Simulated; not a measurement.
# Be4Au, r2SCAN: a self-consistent calculation at fixed positions

Program: an electronic-structure code (development build), plane waves with its own PAW datasets. The cell is a crystal's, with a point defect. It was generated, and needn't be a real material.

## Input

Lengths are in Å, energies in eV and positions fractional. Keys for the starting density, mixing and convergence are left out.

```yaml
crystal:
  lattice:
    - [0.000926, 3.043844, 3.041184]
    - [3.041493, 0.00022, 3.04189]
    - [3.043851, 3.046908, -0.002138]
  atoms:
    - { symbol: Be, position: [0.643962, 0.622238, 0.60904] }
    - { symbol: Be, position: [0.138572, 0.619976, 0.663639] }
    - { symbol: Be, position: [0.593726, 0.138823, 0.643445] }
    - { symbol: Au, position: [0.978973, 0.007226, 0.997419] }
    - { symbol: Be, position: [0.227216, 0.236182, 0.274563] }
kpoints:
  mp_grid: { grid: [5, 5, 5], shift: [0.5, 0.0, 0.0] }
magnetization:
  spin_polarized: false
scf:
  occupations: { method: methfessel_paxton, width: 0.0126 }
  lower_state_search: "off"
hamiltonian:
  pseudopotentials: { kind: paw }
  xc: r2scan
basis:
  ecutwfc: 500
```

## Result

- Free energy: -13536.1593 eV per cell, -2707.2319 eV per atom (its zero depends on the PAW datasets)
- Energy extrapolated to zero smearing: -13536.1593 eV per cell
- Valence electrons: 27
- k-points at the start of the run: 63
- Spin: not polarised

Electrons near each atom are the smooth valence density's integral over a sphere (radii in Å: Be 1.31, Au 1.40). The spheres may overlap, only waves up to 11 Å⁻¹ are summed, and the values aren't ionic charges.

| Atom | Electrons |
|---|---|
| Be 1 | 2.20 |
| Be 2 | 2.22 |
| Be 3 | 2.18 |
| Au 4 | 18.08 |
| Be 5 | 1.77 |

Long-wave Fourier components of the smooth valence density, as its integral over the cell times exp(-iG·r), in electrons:

| h k l | d, Å | Re | Im |
|---|---|---|---|
| 0 0 1 | 3.517 | 11.5 | 1.37 |
| 1 1 1 | 3.514 | 12.2 | 1.73 |
| 0 1 0 | 3.513 | 12.5 | -0.83 |
| 1 0 0 | 3.512 | 12.5 | 1.48 |
| 1 0 1 | 3.045 | 11.5 | 1.13 |
| 1 1 0 | 3.043 | 11.2 | 1.50 |
| 0 1 1 | 3.042 | 11.4 | -0.91 |
| 1 1 2 | 2.153 | 7.94 | 0.80 |
| 0 1 -1 | 2.153 | 8.00 | -0.43 |
| 1 0 -1 | 2.152 | 7.95 | 0.94 |
| 2 1 1 | 2.151 | 7.72 | 1.95 |
| 1 -1 0 | 2.151 | 7.82 | 1.37 |
| 1 2 1 | 2.151 | 7.90 | 0.46 |
| 1 0 2 | 1.837 | 5.90 | 1.04 |

This state isn't known to be the ground state.
